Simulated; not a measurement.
# Th4Ge4, PBE: a self-consistent calculation at fixed positions

Program: an electronic-structure code (development build), plane waves with its own PAW datasets. The cell is strained, with displaced atoms. It was generated, and needn't be a real material.

## Input

Lengths are in Å, energies in eV and positions fractional. Keys for the starting density, mixing and convergence are left out.

```yaml
crystal:
  lattice:
    - [-6.078823, 0.022356, -0.012182]
    - [0.012182, 0.019784, 6.021291]
    - [3.023146, 6.029846, 3.03652]
  atoms:
    - { symbol: Th, position: [0.714687, 0.237698, 0.522698] }
    - { symbol: Th, position: [0.23107, 0.715982, 0.48711] }
    - { symbol: Th, position: [0.916313, 0.520375, 0.984701] }
    - { symbol: Th, position: [0.463792, 0.905595, 0.021293] }
    - { symbol: Ge, position: [0.976212, 0.001276, 0.005566] }
    - { symbol: Ge, position: [0.508445, 0.483122, 0.040387] }
    - { symbol: Ge, position: [0.691345, 0.755851, 0.483153] }
    - { symbol: Ge, position: [0.196891, 0.227259, 0.501044] }
kpoints:
  mp_grid: { grid: [4, 4, 3], shift: [0.0, 0.5, 0.5] }
magnetization:
  spin_polarized: false
scf:
  occupations: { method: gaussian, width: 0.2063 }
  lower_state_search: "off"
hamiltonian:
  pseudopotentials: { kind: paw }
  xc: pbe
basis:
  ecutwfc: 420
```

## Result

- Free energy: -70118.3709 eV per cell, -8764.7964 eV per atom (its zero depends on the PAW datasets)
- Energy extrapolated to zero smearing: -70118.3378 eV per cell
- Valence electrons: 104
- k-points at the start of the run: 24
- Spin: not polarised

Electrons near each atom are the smooth valence density's integral over a sphere (radii in Å: Th 1.40, Ge 1.40). The spheres may overlap, only waves up to 11 Å⁻¹ are summed, and the values aren't ionic charges.

| Atom | Electrons |
|---|---|
| Th 1 | 8.53 |
| Th 2 | 8.50 |
| Th 3 | 8.56 |
| Th 4 | 8.65 |
| Ge 5 | 13.20 |
| Ge 6 | 13.39 |
| Ge 7 | 13.23 |
| Ge 8 | 13.08 |

Long-wave Fourier components of the smooth valence density, as its integral over the cell times exp(-iG·r), in electrons:

| h k l | d, Å | Re | Im |
|---|---|---|---|
| 0 0 1 | 6.031 | -0.32 | -4.71 |
| 1 0 0 | 5.444 | -2.30 | 4.53 |
| 1 0 -1 | 5.412 | 1.52 | 0.57 |
| 0 1 1 | 5.402 | 1.40 | 5.48 |
| 0 1 0 | 5.373 | -0.13 | 4.19 |
| 1 -1 -1 | 4.287 | 1.27 | -3.67 |
| 1 1 0 | 4.269 | 3.79 | -10.2 |
| 1 1 1 | 3.501 | 22.2 | -0.11 |
| 1 -1 0 | 3.495 | 22.5 | 4.70 |
| 1 -1 -2 | 3.493 | 22.2 | 7.67 |
| 1 1 -1 | 3.468 | 23.3 | 3.42 |
| 1 0 1 | 3.365 | 0.37 | 7.16 |
| 0 1 2 | 3.354 | -2.61 | 4.21 |
| 1 0 -2 | 3.342 | 0.50 | -3.04 |

This state isn't known to be the ground state.
